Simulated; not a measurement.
# CsHgN3O6, a composed functional: a self-consistent calculation at fixed positions

Program: an electronic-structure code (development build), plane waves with its own PAW datasets. The cell matches entry 1010350 of the Crystallography Open Database, at 0.965 times its volume per atom.

## Input

Lengths are in Å, energies in eV and positions fractional. Keys for the starting density, mixing and convergence are left out.

```yaml
crystal:
  lattice:
    - [5.41054089, 0.0, 0.0]
    - [0.0, 5.41054089, 0.0]
    - [0.0, 0.0, 5.41054089]
  atoms:
    - { symbol: Cs, position: [0.0, 0.0, 0.0] }
    - { symbol: Hg, position: [0.5, 0.5, 0.5] }
    - { symbol: "N", position: [0.0, 0.5, 0.5] }
    - { symbol: "N", position: [0.5, 0.0, 0.5] }
    - { symbol: "N", position: [0.5, 0.5, 0.0] }
    - { symbol: O, position: [0.0, 0.24, 0.5] }
    - { symbol: O, position: [0.0, 0.76, 0.5] }
    - { symbol: O, position: [0.5, 0.0, 0.24] }
    - { symbol: O, position: [0.5, 0.0, 0.76] }
    - { symbol: O, position: [0.24, 0.5, 0.0] }
    - { symbol: O, position: [0.76, 0.5, 0.0] }
kpoints:
  mp_grid: { grid: [4, 4, 4], shift: [0.5, 0.5, 0.5] }
magnetization:
  spin_polarized: false
scf:
  occupations: { method: fermi_dirac }
  lower_state_search: "off"
hamiltonian:
  pseudopotentials: { kind: paw }
  xc: { exchange: slater, correlation: vwn5 }
basis:
  ecutwfc: 420
```

## Result

- Free energy: -23458.6890 eV per cell, -2132.6081 eV per atom (its zero depends on the PAW datasets)
- Energy extrapolated to zero smearing: -23458.4437 eV per cell
- Valence electrons: 80
- k-points at the start of the run: 4
- Spin: not polarised

Electrons near each atom are the smooth valence density's integral over a sphere (radii in Å: Cs 1.40, Hg 1.40, N 1.02, O 0.95). The spheres may overlap, only waves up to 11 Å⁻¹ are summed, and the values aren't ionic charges.

| Atom | Electrons |
|---|---|
| Cs 1 | 6.70 |
| Hg 2 | 18.48 |
| N 3 | 5.02 |
| N 4 | 5.02 |
| N 5 | 5.02 |
| O 6 | 5.52 |
| O 7 | 5.52 |
| O 8 | 5.52 |
| O 9 | 5.52 |
| O 10 | 5.52 |
| O 11 | 5.52 |

Long-wave Fourier components of the smooth valence density, as its integral over the cell times exp(-iG·r), in electrons:

| h k l | d, Å | Re | Im |
|---|---|---|---|
| 0 0 1 | 5.410 | -14.4 | 0.00 |
| 0 1 0 | 5.410 | -14.4 | 0.00 |
| 1 0 0 | 5.410 | -14.4 | 0.00 |
| 0 1 1 | 3.826 | 5.84 | 0.00 |
| 0 1 -1 | 3.826 | 5.84 | 0.00 |
| 1 0 1 | 3.826 | 5.84 | 0.00 |
| 1 0 -1 | 3.826 | 5.84 | 0.00 |
| 1 1 0 | 3.826 | 5.84 | 0.00 |
| 1 -1 0 | 3.826 | 5.84 | 0.00 |
| 1 1 1 | 3.124 | -1.88 | 0.00 |
| 1 1 -1 | 3.124 | -1.88 | 0.00 |
| 1 -1 1 | 3.124 | -1.88 | 0.00 |
| 1 -1 -1 | 3.124 | -1.88 | 0.00 |
| 0 0 2 | 2.705 | 29.8 | 0.00 |

This state isn't known to be the ground state.
